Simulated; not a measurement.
# F8Ba2In4, r2SCAN: a self-consistent calculation at fixed positions

Program: an electronic-structure code (development build), plane waves with its own PAW datasets. The cell is a known structure type with other elements put in, at an estimated volume. It was generated, and needn't be a real material.

## Input

Lengths are in Å, energies in eV and positions fractional. Keys for the starting density, mixing and convergence are left out.

```yaml
crystal:
  lattice:
    - [2.789973, 4.810426, 0.0]
    - [2.789973, -4.810426, 0.0]
    - [0.0, 0.0, -9.631615]
  atoms:
    - { symbol: F, position: [0.6628, 0.8064, 0.0] }
    - { symbol: F, position: [0.3372, 0.1936, 0.0] }
    - { symbol: F, position: [0.8064, 0.6628, 0.5] }
    - { symbol: F, position: [0.1936, 0.3372, 0.5] }
    - { symbol: Ba, position: [0.5, 0.5, 0.75] }
    - { symbol: Ba, position: [0.5, 0.5, 0.25] }
    - { symbol: F, position: [0.5, 0.0, 0.6784] }
    - { symbol: F, position: [0.0, 0.5, 0.8216] }
    - { symbol: F, position: [0.5, 0.0, 0.3216] }
    - { symbol: F, position: [0.0, 0.5, 0.1784] }
    - { symbol: In, position: [0.237, 0.7596, 0.0] }
    - { symbol: In, position: [0.763, 0.2404, 0.0] }
    - { symbol: In, position: [0.7596, 0.237, 0.5] }
    - { symbol: In, position: [0.2404, 0.763, 0.5] }
kpoints:
  mp_grid: { grid: [4, 4, 2], shift: [0.0, 0.0, 0.0] }
magnetization:
  spin_polarized: false
scf:
  occupations: { method: fermi_dirac }
  lower_state_search: "off"
hamiltonian:
  pseudopotentials: { kind: paw }
  xc: r2scan
basis:
  ecutwfc: 500
```

## Result

- Free energy: -40860.8647 eV per cell, -2918.6332 eV per atom (its zero depends on the PAW datasets)
- Energy extrapolated to zero smearing: -40860.8274 eV per cell
- Valence electrons: 128
- k-points at the start of the run: 14
- Spin: not polarised

Electrons near each atom are the smooth valence density's integral over a sphere (radii in Å: F 0.96, Ba 1.40, In 1.40). The spheres may overlap, only waves up to 11 Å⁻¹ are summed, and the values aren't ionic charges.

| Atom | Electrons |
|---|---|
| F 1 | 6.75 |
| F 2 | 6.75 |
| F 3 | 6.75 |
| F 4 | 6.75 |
| Ba 5 | 7.31 |
| Ba 6 | 7.31 |
| F 7 | 6.75 |
| F 8 | 6.75 |
| F 9 | 6.75 |
| F 10 | 6.75 |
| In 11 | 11.63 |
| In 12 | 11.63 |
| In 13 | 11.63 |
| In 14 | 11.63 |

Long-wave Fourier components of the smooth valence density, as its integral over the cell times exp(-iG·r), in electrons:

| h k l | d, Å | Re | Im |
|---|---|---|---|
| 0 1 0 | 4.827 | -11.8 | 0.00 |
| 1 0 0 | 4.827 | -11.8 | 0.00 |
| 0 0 2 | 4.816 | 38.3 | 0.00 |
| 1 -1 0 | 4.810 | -37.9 | 0.00 |
| 0 1 1 | 4.315 | -0.43 | 0.00 |
| 0 1 -1 | 4.315 | -0.43 | 0.00 |
| 1 0 1 | 4.315 | 0.43 | 0.00 |
| 1 0 -1 | 4.315 | 0.43 | 0.00 |
| 0 1 2 | 3.409 | 8.76 | 0.00 |
| 0 1 -2 | 3.409 | 8.76 | 0.00 |
| 1 0 2 | 3.409 | 8.76 | 0.00 |
| 1 0 -2 | 3.409 | 8.76 | 0.00 |
| 1 -1 2 | 3.403 | -12.3 | 0.00 |
| 1 -1 -2 | 3.403 | -12.3 | 0.00 |

This state isn't known to be the ground state.
